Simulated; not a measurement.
# TiSe2Li, r2SCAN: a self-consistent calculation at fixed positions

Program: an electronic-structure code (development build), plane waves with its own PAW datasets. The cell is a known structure type with other elements put in, at an estimated volume. It was generated, and needn't be a real material.

## Input

Lengths are in Å, energies in eV and positions fractional. Keys for the starting density, mixing and convergence are left out.

```yaml
crystal:
  lattice:
    - [1.818886, 3.1504, 0.0]
    - [-1.818886, 3.1504, 0.0]
    - [0.0, 0.0, 6.507709]
  atoms:
    - { symbol: Ti, position: [0.0, 0.0, 0.0] }
    - { symbol: Se, position: [0.33333, 0.33334, 0.238] }
    - { symbol: Se, position: [0.66667, 0.66666, 0.762] }
    - { symbol: Li, position: [0.0, 0.0, 0.5] }
kpoints:
  mp_grid: { grid: [6, 6, 3], shift: [0.0, 0.0, 0.5] }
magnetization:
  spin_polarized: false
scf:
  occupations: { method: gaussian, width: 0.0253 }
  lower_state_search: "off"
hamiltonian:
  pseudopotentials: { kind: paw }
  xc: r2scan
basis:
  ecutwfc: 500
```

## Result

- Free energy: -13671.3575 eV per cell, -3417.8394 eV per atom (its zero depends on the PAW datasets)
- Energy extrapolated to zero smearing: -13671.3568 eV per cell
- Valence electrons: 47
- k-points at the start of the run: 17
- Spin: not polarised

Electrons near each atom are the smooth valence density's integral over a sphere (radii in Å: Ti 1.40, Se 1.40, Li 1.40). The spheres may overlap, only waves up to 11 Å⁻¹ are summed, and the values aren't ionic charges.

| Atom | Electrons |
|---|---|
| Ti 1 | 10.83 |
| Se 2 | 15.19 |
| Se 3 | 15.19 |
| Li 4 | 2.65 |

Long-wave Fourier components of the smooth valence density, as the integral over the cell of the density times exp(-iG·r), in electrons:

| h k l | d, Å | Re | Im |
|---|---|---|---|
| 0 0 1 | 6.508 | 10.1 | 0.00 |
| 0 0 2 | 3.254 | -13.2 | 0.00 |
| 0 1 0 | 3.150 | -1.88 | 0.00 |
| 1 1 0 | 3.150 | -1.88 | 0.00 |
| 1 0 0 | 3.150 | -1.88 | 0.00 |
| 0 1 1 | 2.836 | -13.8 | 0.00 |
| 0 1 -1 | 2.836 | 22.5 | 0.00 |
| 1 0 1 | 2.836 | -13.8 | 0.00 |
| 1 0 -1 | 2.836 | 22.5 | 0.00 |
| 1 1 1 | 2.836 | 22.5 | 0.00 |
| 1 1 -1 | 2.836 | -13.8 | 0.00 |
| 0 1 2 | 2.263 | 13.5 | 0.00 |
| 0 1 -2 | 2.263 | 18.0 | 0.00 |
| 1 0 2 | 2.263 | 13.5 | 0.00 |

This state isn't known to be the ground state.
